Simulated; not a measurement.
# Tb2O4, PBE: a self-consistent calculation at fixed positions

Program: an electronic-structure code (development build), plane waves with its own PAW datasets. The cell is a known structure type with other elements put in, at an estimated volume. It was generated, and needn't be a real material.

## Input

Lengths are in Å, energies in eV and positions fractional. Keys for the starting density, mixing and convergence are left out.

```yaml
crystal:
  lattice:
    - [2.55631186, 2.55631186, 0.0]
    - [-2.55631186, 2.55631186, 0.0]
    - [0.0, 0.0, 5.11262372]
  atoms:
    - { symbol: Tb, position: [0.0, 0.0, 0.0], spin: 7.0 }
    - { symbol: Tb, position: [0.5, 0.5, 0.5], spin: -7.0 }
    - { symbol: O, position: [0.5, 0.0, 0.25] }
    - { symbol: O, position: [0.0, 0.5, 0.75] }
    - { symbol: O, position: [0.5, 0.0, 0.75] }
    - { symbol: O, position: [0.0, 0.5, 0.25] }
kpoints:
  mp_grid: { grid: [5, 5, 4], shift: [0.0, 0.0, 0.5] }
magnetization:
  spin_polarized: true
scf:
  occupations: { method: fermi_dirac, width: 0.0146 }
hamiltonian:
  pseudopotentials: { kind: paw }
  xc: pbe
basis:
  ecutwfc: 420
```

## Result

- Free energy: -22164.9434 eV per cell, -3694.1572 eV per atom (its zero depends on the PAW datasets)
- Energy extrapolated to zero smearing: -22164.9434 eV per cell
- Valence electrons: 62
- k-points at the start of the run: 12
- Spin: collinear
- Total spin moment of the cell: about 0.0 μB

Electrons near each atom are the smooth valence density's integral over a sphere (radii in Å: Tb 1.40, O 0.95). The spheres may overlap, only waves up to 11 Å⁻¹ are summed, and the values aren't ionic charges. The spin moments are the program's own, from other spheres that don't overlap.

| Atom | Electrons | Spin moment, μB |
|---|---|---|
| Tb 1 | 17.15 | 6.24 |
| Tb 2 | 17.15 | -6.24 |
| O 3 | 5.77 | 0.00 |
| O 4 | 5.77 | 0.00 |
| O 5 | 5.77 | 0.00 |
| O 6 | 5.77 | 0.00 |

Long-wave Fourier components of the smooth valence density, as its integral over the cell times exp(-iG·r), in electrons:

| h k l | d, Å | Re | Im |
|---|---|---|---|
| 0 1 1 | 2.952 | 22.7 | 0.00 |
| 0 1 -1 | 2.952 | 22.7 | 0.00 |
| 1 0 1 | 2.952 | 22.7 | 0.00 |
| 1 0 -1 | 2.952 | 22.7 | 0.00 |
| 0 0 2 | 2.556 | 3.76 | 0.00 |
| 1 1 0 | 2.556 | 3.77 | 0.00 |
| 1 -1 0 | 2.556 | 3.77 | 0.00 |
| 0 2 0 | 1.808 | 23.3 | 0.00 |
| 1 1 2 | 1.808 | 23.3 | 0.00 |
| 1 1 -2 | 1.808 | 23.3 | 0.00 |
| 1 -1 2 | 1.808 | 23.3 | 0.00 |
| 1 -1 -2 | 1.808 | 23.3 | 0.00 |
| 2 0 0 | 1.808 | 23.3 | 0.00 |
| 0 1 3 | 1.542 | 9.53 | 0.00 |

This state isn't known to be the ground state. An open f shell has many self-consistent states, and a run often ends in a higher one.
